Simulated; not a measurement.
# Ga2Cu, r2SCAN: a self-consistent calculation at fixed positions

Program: an electronic-structure code (development build), plane waves with its own PAW datasets. The cell is strained, with displaced atoms. It was generated, and needn't be a real material.

## Input

Lengths are in Å, energies in eV and positions fractional. Keys for the starting density, mixing and convergence are left out.

```yaml
crystal:
  lattice:
    - [2.829245, 0.052594, -0.000697]
    - [0.052594, 2.803542, 0.06218]
    - [-0.001438, 0.128292, 5.831583]
  atoms:
    - { symbol: Ga, position: [0.486373, 0.524877, 0.298204] }
    - { symbol: Ga, position: [0.519212, 0.512765, 0.719232] }
    - { symbol: Cu, position: [0.021964, 0.004045, 0.009696] }
kpoints:
  mp_grid: { grid: [6, 6, 3], shift: [0.5, 0.0, 0.0] }
magnetization:
  spin_polarized: false
scf:
  occupations: { method: fermi_dirac, width: 0.0183 }
  lower_state_search: "off"
hamiltonian:
  pseudopotentials: { kind: paw }
  xc: r2scan
basis:
  ecutwfc: 500
```

## Result

- Free energy: -14211.9694 eV per cell, -4737.3231 eV per atom (its zero depends on the PAW datasets)
- Energy extrapolated to zero smearing: -14211.9688 eV per cell
- Valence electrons: 45
- k-points at the start of the run: 54
- Spin: not polarised

Electrons near each atom are the smooth valence density's integral over a sphere (radii in Å: Ga 1.40, Cu 1.40). The spheres may overlap, only waves up to 11 Å⁻¹ are summed, and the values aren't ionic charges.

| Atom | Electrons |
|---|---|
| Ga 1 | 12.12 |
| Ga 2 | 12.12 |
| Cu 3 | 18.72 |

Long-wave Fourier components of the smooth valence density, as its integral over the cell times exp(-iG·r), in electrons:

| h k l | d, Å | Re | Im |
|---|---|---|---|
| 0 0 1 | 5.827 | 11.8 | -0.76 |
| 0 0 2 | 2.914 | -1.29 | -0.04 |
| 1 0 0 | 2.828 | -3.45 | -1.65 |
| 0 1 0 | 2.800 | -3.24 | 1.71 |
| 0 1 1 | 2.568 | 18.1 | -1.96 |
| 1 0 -1 | 2.546 | 19.1 | -0.83 |
| 1 0 1 | 2.542 | 15.5 | -2.83 |
| 0 1 -1 | 2.481 | 16.6 | 0.26 |
| 0 1 2 | 2.065 | 23.4 | -4.46 |
| 1 0 -2 | 2.031 | 23.0 | 0.88 |
| 1 1 0 | 2.028 | 25.2 | -3.76 |
| 1 0 2 | 2.027 | 23.8 | -4.57 |
| 0 1 -2 | 1.976 | 23.4 | 0.97 |
| 1 -1 0 | 1.954 | 24.5 | 0.10 |

This state isn't known to be the ground state.
